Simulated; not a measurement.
# Ir2Mo2, revPBE: a self-consistent calculation at fixed positions

Program: an electronic-structure code (development build), plane waves with its own PAW datasets. The cell matches entry 1523679 of the Crystallography Open Database, at 1.014 times its volume per atom.

## Input

Lengths are in Å, energies in eV and positions fractional. Keys for the starting density, mixing and convergence are left out.

```yaml
crystal:
  lattice:
    - [4.45032115, 0.0, 0.0]
    - [0.0, 2.76524809, 0.0]
    - [0.0, 0.0, 4.8271264]
  atoms:
    - { symbol: Ir, position: [0.25, 0.5, 0.667] }
    - { symbol: Ir, position: [0.75, 0.5, 0.333] }
    - { symbol: Mo, position: [0.25, 0.0, 0.167] }
    - { symbol: Mo, position: [0.75, 0.0, 0.833] }
kpoints:
  mp_grid: { grid: [4, 6, 4], shift: [0.5, 0.5, 0.5] }
magnetization:
  spin_polarized: false
scf:
  occupations: { method: fermi_dirac }
  lower_state_search: "off"
hamiltonian:
  pseudopotentials: { kind: paw }
  xc: revpbe
basis:
  ecutwfc: 420
```

## Result

- Free energy: -33813.0682 eV per cell, -8453.2671 eV per atom (its zero depends on the PAW datasets)
- Energy extrapolated to zero smearing: -33813.0301 eV per cell
- Valence electrons: 62
- k-points at the start of the run: 12
- Spin: not polarised

Electrons near each atom are the smooth valence density's integral over a sphere (radii in Å: Ir 1.40, Mo 1.40). The spheres may overlap, only waves up to 11 Å⁻¹ are summed, and the values aren't ionic charges.

| Atom | Electrons |
|---|---|
| Ir 1 | 16.21 |
| Ir 2 | 16.21 |
| Mo 3 | 12.88 |
| Mo 4 | 12.88 |

Long-wave Fourier components of the smooth valence density, as its integral over the cell times exp(-iG·r), in electrons:

| h k l | d, Å | Re | Im |
|---|---|---|---|
| 0 0 1 | 4.827 | -2.70 | 0.00 |
| 1 0 1 | 3.272 | 4.11 | 0.00 |
| 1 0 -1 | 3.272 | -4.11 | 0.00 |
| 0 1 0 | 2.765 | -4.16 | 0.00 |
| 0 0 2 | 2.414 | -13.7 | 0.00 |
| 0 1 1 | 2.399 | 13.3 | 0.00 |
| 0 1 -1 | 2.399 | 13.3 | 0.00 |
| 2 0 0 | 2.225 | -23.8 | 0.00 |
| 1 0 2 | 2.122 | -19.1 | 0.00 |
| 1 0 -2 | 2.122 | 19.1 | 0.00 |
| 1 1 1 | 2.112 | -19.0 | 0.00 |
| 1 1 -1 | 2.112 | 19.0 | 0.00 |
| 1 -1 1 | 2.112 | -19.0 | 0.00 |
| 1 -1 -1 | 2.112 | 19.0 | 0.00 |

This state isn't known to be the ground state.
